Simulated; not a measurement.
# Sb3ZrIn, r2SCAN: a self-consistent calculation at fixed positions

Program: an electronic-structure code (development build), plane waves with its own PAW datasets. The cell is a known structure type with other elements put in, at an estimated volume. It was generated, and needn't be a real material.

## Input

Lengths are in Å, energies in eV and positions fractional. Keys for the starting density, mixing and convergence are left out.

```yaml
crystal:
  lattice:
    - [5.104663, 0.0, 0.0]
    - [0.0, 5.104663, 0.0]
    - [0.0, 0.0, 5.104663]
  atoms:
    - { symbol: Sb, position: [0.5, 0.5, 0.0] }
    - { symbol: Sb, position: [0.0, 0.5, 0.5] }
    - { symbol: Sb, position: [0.5, 0.0, 0.5] }
    - { symbol: Zr, position: [0.5, 0.5, 0.5] }
    - { symbol: In, position: [0.0, 0.0, 0.0] }
kpoints:
  mp_grid: { grid: [4, 4, 4], shift: [0.0, 0.0, 0.0] }
magnetization:
  spin_polarized: false
scf:
  occupations: { method: cold, width: 0.0536 }
  lower_state_search: "off"
hamiltonian:
  pseudopotentials: { kind: paw }
  xc: r2scan
basis:
  ecutwfc: 500
```

## Result

- Free energy: -29301.5004 eV per cell, -5860.3001 eV per atom (its zero depends on the PAW datasets)
- Energy extrapolated to zero smearing: -29301.5003 eV per cell
- Valence electrons: 70
- k-points at the start of the run: 10
- Spin: not polarised

Electrons near each atom are the smooth valence density's integral over a sphere (radii in Å: Sb 1.40, Zr 1.40, In 1.40). The spheres may overlap, only waves up to 11 Å⁻¹ are summed, and the values aren't ionic charges.

| Atom | Electrons |
|---|---|
| Sb 1 | 13.28 |
| Sb 2 | 13.28 |
| Sb 3 | 13.28 |
| Zr 4 | 10.85 |
| In 5 | 11.27 |

Long-wave Fourier components of the smooth valence density, as its integral over the cell times exp(-iG·r), in electrons:

| h k l | d, Å | Re | Im |
|---|---|---|---|
| 0 0 1 | 5.105 | -11.0 | 0.00 |
| 0 1 0 | 5.105 | -11.0 | 0.00 |
| 1 0 0 | 5.105 | -11.0 | 0.00 |
| 0 1 1 | 3.610 | 5.81 | 0.00 |
| 0 1 -1 | 3.610 | 5.81 | 0.00 |
| 1 0 1 | 3.610 | 5.81 | 0.00 |
| 1 0 -1 | 3.610 | 5.81 | 0.00 |
| 1 1 0 | 3.610 | 5.81 | 0.00 |
| 1 -1 0 | 3.610 | 5.81 | 0.00 |
| 1 1 1 | 2.947 | 27.8 | 0.00 |
| 1 1 -1 | 2.947 | 27.8 | 0.00 |
| 1 -1 1 | 2.947 | 27.8 | 0.00 |
| 1 -1 -1 | 2.947 | 27.8 | 0.00 |
| 0 0 2 | 2.552 | 34.1 | 0.00 |

This state isn't known to be the ground state.
